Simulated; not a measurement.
# Ag6Sn2, r2SCAN: a self-consistent calculation at fixed positions

Program: an electronic-structure code (development build), plane waves with its own PAW datasets. The cell matches entry 9011118 of the Crystallography Open Database, at 1.013 times its volume per atom.

## Input

Lengths are in Å, energies in eV and positions fractional. Keys for the starting density, mixing and convergence are left out.

```yaml
crystal:
  lattice:
    - [5.993263, 0.0, 0.0]
    - [0.0, 4.800435, 0.0]
    - [0.0, 0.0, 5.206246]
  atoms:
    - { symbol: Ag, position: [0.0, 0.25, 0.6631] }
    - { symbol: Ag, position: [0.5, 0.25, 0.6631] }
    - { symbol: Ag, position: [0.5, 0.75, 0.3369] }
    - { symbol: Ag, position: [0.0, 0.75, 0.3369] }
    - { symbol: Ag, position: [0.25, 0.75, 0.8277] }
    - { symbol: Ag, position: [0.75, 0.25, 0.1723] }
    - { symbol: Sn, position: [0.25, 0.25, 0.1687] }
    - { symbol: Sn, position: [0.75, 0.75, 0.8313] }
kpoints:
  mp_grid: { grid: [3, 4, 4], shift: [0.5, 0.5, 0.5] }
magnetization:
  spin_polarized: false
scf:
  occupations: { method: fermi_dirac, width: 0.0244 }
  lower_state_search: "off"
hamiltonian:
  pseudopotentials: { kind: paw }
  xc: r2scan
basis:
  ecutwfc: 500
```

## Result

- Free energy: -57700.8169 eV per cell, -7212.6021 eV per atom (its zero depends on the PAW datasets)
- Energy extrapolated to zero smearing: -57700.8130 eV per cell
- Valence electrons: 142
- k-points at the start of the run: 8
- Spin: not polarised

Electrons near each atom are the smooth valence density's integral over a sphere (radii in Å: Ag 1.40, Sn 1.40). The spheres may overlap, only waves up to 11 Å⁻¹ are summed, and the values aren't ionic charges.

| Atom | Electrons |
|---|---|
| Ag 1 | 18.10 |
| Ag 2 | 18.10 |
| Ag 3 | 18.10 |
| Ag 4 | 18.10 |
| Ag 5 | 18.10 |
| Ag 6 | 18.10 |
| Sn 7 | 12.25 |
| Sn 8 | 12.25 |

Long-wave Fourier components of the smooth valence density, as its integral over the cell times exp(-iG·r), in electrons:

| h k l | d, Å | Re | Im |
|---|---|---|---|
| 0 0 1 | 5.206 | -7.58 | 0.00 |
| 1 0 1 | 3.930 | 8.87 | 0.00 |
| 1 0 -1 | 3.930 | -8.87 | 0.00 |
| 1 1 0 | 3.747 | 9.71 | 0.00 |
| 1 -1 0 | 3.747 | -9.71 | 0.00 |
| 0 1 1 | 3.529 | 7.03 | 0.00 |
| 0 1 -1 | 3.529 | -7.03 | 0.00 |
| 1 1 1 | 3.041 | 3.92 | 0.00 |
| 1 1 -1 | 3.041 | 3.92 | 0.00 |
| 1 -1 1 | 3.041 | -3.92 | 0.00 |
| 1 -1 -1 | 3.041 | -3.92 | 0.00 |
| 2 0 0 | 2.997 | 9.02 | 0.00 |
| 0 0 2 | 2.603 | -40.8 | 0.00 |
| 2 0 1 | 2.597 | -40.8 | 0.00 |

This state isn't known to be the ground state.
